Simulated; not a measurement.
# MgTl, a composed functional: a self-consistent calculation at fixed positions

Program: an electronic-structure code (development build), plane waves with its own PAW datasets. The cell is a known structure type with other elements put in, at an estimated volume. It was generated, and needn't be a real material.

## Input

Lengths are in Å, energies in eV and positions fractional. Keys for the starting density, mixing and convergence are left out.

```yaml
crystal:
  lattice:
    - [3.524013, 0.0, 0.0]
    - [0.0, 3.524013, 0.0]
    - [0.0, 0.0, 3.524013]
  atoms:
    - { symbol: Mg, position: [0.5, 0.5, 0.5] }
    - { symbol: Tl, position: [0.0, 0.0, 0.0] }
kpoints:
  mp_grid: { grid: [3, 3, 3], shift: [0, 0, 0] }
magnetization:
  spin_polarized: false
scf:
  occupations: { method: methfessel_paxton, width: 0.0182 }
hamiltonian:
  pseudopotentials: { kind: paw }
  xc: { exchange: pbesol, correlation: pbesol, exx: { coeff: 0.101 } }
basis:
  ecutwfc: 420
```

## Result

The hybrid ran on the mesh above. Its free energy and density were then corrected to a 5×5×5 mesh, by adding the change that a PBEsol run showed between the two meshes.

- Free energy: -13226.1825 eV per cell, -6613.0912 eV per atom (its zero depends on the PAW datasets)
- Valence electrons: 23
- k-points at the start of the run: 4
- Spin: not polarised

Electrons near each atom are the smooth valence density's integral over a sphere (radii in Å: Mg 1.40, Tl 1.40). The spheres may overlap, only waves up to 11 Å⁻¹ are summed, and the values aren't ionic charges.

| Atom | Electrons |
|---|---|
| Mg 1 | 8.91 |
| Tl 2 | 11.44 |

Long-wave Fourier components of the smooth valence density, as its integral over the cell times exp(-iG·r), in electrons:

| h k l | d, Å | Re | Im |
|---|---|---|---|
| 0 0 1 | 3.524 | 0.54 | 0.00 |
| 0 1 0 | 3.524 | 0.54 | 0.00 |
| 1 0 0 | 3.524 | 0.54 | 0.00 |
| 0 1 1 | 2.492 | 11.9 | 0.00 |
| 0 1 -1 | 2.492 | 11.9 | 0.00 |
| 1 0 1 | 2.492 | 11.9 | 0.00 |
| 1 0 -1 | 2.492 | 11.9 | 0.00 |
| 1 1 0 | 2.492 | 11.9 | 0.00 |
| 1 -1 0 | 2.492 | 11.9 | 0.00 |
| 1 1 1 | 2.035 | -1.94 | 0.00 |
| 1 1 -1 | 2.035 | -1.94 | 0.00 |
| 1 -1 1 | 2.035 | -1.94 | 0.00 |
| 1 -1 -1 | 2.035 | -1.94 | 0.00 |
| 0 0 2 | 1.762 | 8.17 | 0.00 |

This state isn't known to be the ground state.
